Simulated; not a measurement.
# Pb2, PBE: a self-consistent calculation at fixed positions

Program: an electronic-structure code (development build), plane waves with its own PAW datasets. The system is an isolated atom, molecule or cluster in a periodic box.

## Input

Lengths are in Å, energies in eV and positions fractional. Keys for the starting density, mixing and convergence are left out.

```yaml
crystal:
  lattice:
    - [9.997718, 0.0, 0.0]
    - [0.0, 11.015641, 0.0]
    - [0.0, 0.0, 8.466265]
  atoms:
    - { symbol: Pb, position: [0.343975, 0.662097, 0.247274] }
    - { symbol: Pb, position: [0.587732, 0.493821, 0.950021] }
kpoints:
  mp_grid: { grid: [1, 1, 1], shift: [0.0, 0.0, 0.0] }
magnetization:
  spin_polarized: false
scf:
  occupations: { method: fermi_dirac }
  lower_state_search: "off"
hamiltonian:
  pseudopotentials: { kind: paw }
  xc: pbe
basis:
  ecutwfc: 420
```

## Result

- Free energy: -23807.8954 eV per cell, -11903.9477 eV per atom (its zero depends on the PAW datasets)
- Energy extrapolated to zero smearing: -23807.7297 eV per cell
- Valence electrons: 28
- k-points at the start of the run: 1
- Spin: not polarised

Electrons near each atom are the smooth valence density's integral over a sphere (radii in Å: Pb 1.40). The spheres may overlap, only waves up to 11 Å⁻¹ are summed, and the values aren't ionic charges.

| Atom | Electrons |
|---|---|
| Pb 1 | 11.82 |
| Pb 2 | 11.82 |

Long-wave Fourier components of the smooth valence density, as its integral over the cell times exp(-iG·r), in electrons:

| h k l | d, Å | Re | Im |
|---|---|---|---|
| 0 1 0 | 11.016 | -20.1 | 10.7 |
| 1 0 0 | 9.998 | -18.4 | -4.01 |
| 0 0 1 | 8.466 | 12.4 | -8.81 |
| 1 1 0 | 7.403 | 23.1 | -6.52 |
| 1 -1 0 | 7.403 | 5.21 | 4.43 |
| 0 1 1 | 6.713 | -1.21 | 2.44 |
| 0 1 -1 | 6.713 | -22.0 | -2.88 |
| 1 0 1 | 6.461 | -21.7 | 9.29 |
| 1 0 -1 | 6.461 | 1.91 | 2.11 |
| 1 1 1 | 5.573 | 10.9 | -13.6 |
| 1 1 -1 | 5.573 | 8.32 | 2.99 |
| 1 -1 1 | 5.573 | 21.2 | 1.80 |
| 1 -1 -1 | 5.573 | -3.27 | -13.0 |
| 0 2 0 | 5.508 | 6.16 | -9.18 |

This state isn't known to be the ground state.
